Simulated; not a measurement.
# Zn2AgAu, a composed functional: a self-consistent calculation at fixed positions

Program: an electronic-structure code (development build), plane waves with its own PAW datasets. The cell is strained, with displaced atoms. It was generated, and needn't be a real material.

## Input

Lengths are in Å, energies in eV and positions fractional. Keys for the starting density, mixing and convergence are left out.

```yaml
crystal:
  lattice:
    - [-0.027281, 3.341304, 3.288556]
    - [3.099961, -0.018202, 3.279478]
    - [2.983382, 3.215646, 0.098377]
  atoms:
    - { symbol: Zn, position: [0.214787, 0.293713, 0.253093] }
    - { symbol: Zn, position: [0.779707, 0.793334, 0.720967] }
    - { symbol: Ag, position: [0.987202, 0.969127, 0.959421] }
    - { symbol: Au, position: [0.457198, 0.523034, 0.504013] }
kpoints:
  mp_grid: { grid: [3, 3, 4], shift: [0, 0, 0] }
magnetization:
  spin_polarized: false
scf:
  occupations: { method: fermi_dirac }
hamiltonian:
  pseudopotentials: { kind: paw }
  xc: { exchange: pbesol, correlation: pbesol, exx: { coeff: 0.322 } }
basis:
  ecutwfc: 420
```

## Result

The hybrid ran on the mesh above. Its free energy and density were then corrected to a 5×5×5 mesh, by adding the change that a PBEsol run showed between the two meshes.

- Free energy: -27198.6120 eV per cell, -6799.6530 eV per atom (its zero depends on the PAW datasets)
- Valence electrons: 62
- k-points at the start of the run: 19
- Spin: not polarised

Electrons near each atom are the smooth valence density's integral over a sphere (radii in Å: Zn 1.40, Ag 1.40, Au 1.40). The spheres may overlap, only waves up to 11 Å⁻¹ are summed, and the values aren't ionic charges.

| Atom | Electrons |
|---|---|
| Zn 1 | 11.28 |
| Zn 2 | 11.38 |
| Ag 3 | 18.29 |
| Au 4 | 17.95 |

Long-wave Fourier components of the smooth valence density, as its integral over the cell times exp(-iG·r), in electrons:

| h k l | d, Å | Re | Im |
|---|---|---|---|
| 1 0 0 | 3.739 | 4.91 | -2.45 |
| 0 1 0 | 3.733 | 0.51 | 4.79 |
| 1 1 1 | 3.697 | -3.13 | 6.26 |
| 0 0 1 | 3.550 | -1.59 | 3.75 |
| 1 0 1 | 3.284 | 7.44 | 5.77 |
| 1 1 0 | 3.232 | 8.55 | 9.58 |
| 0 1 1 | 3.052 | 6.62 | 6.82 |
| 2 1 1 | 2.344 | 30.2 | 6.84 |
| 1 -1 0 | 2.289 | 31.0 | 6.34 |
| 0 1 -1 | 2.265 | 31.3 | -6.49 |
| 1 2 1 | 2.253 | 28.3 | -0.04 |
| 1 0 -1 | 2.187 | 30.0 | -0.12 |
| 1 1 2 | 2.186 | 28.3 | 5.91 |
| 2 0 1 | 2.003 | -2.36 | -0.50 |

This state isn't known to be the ground state.
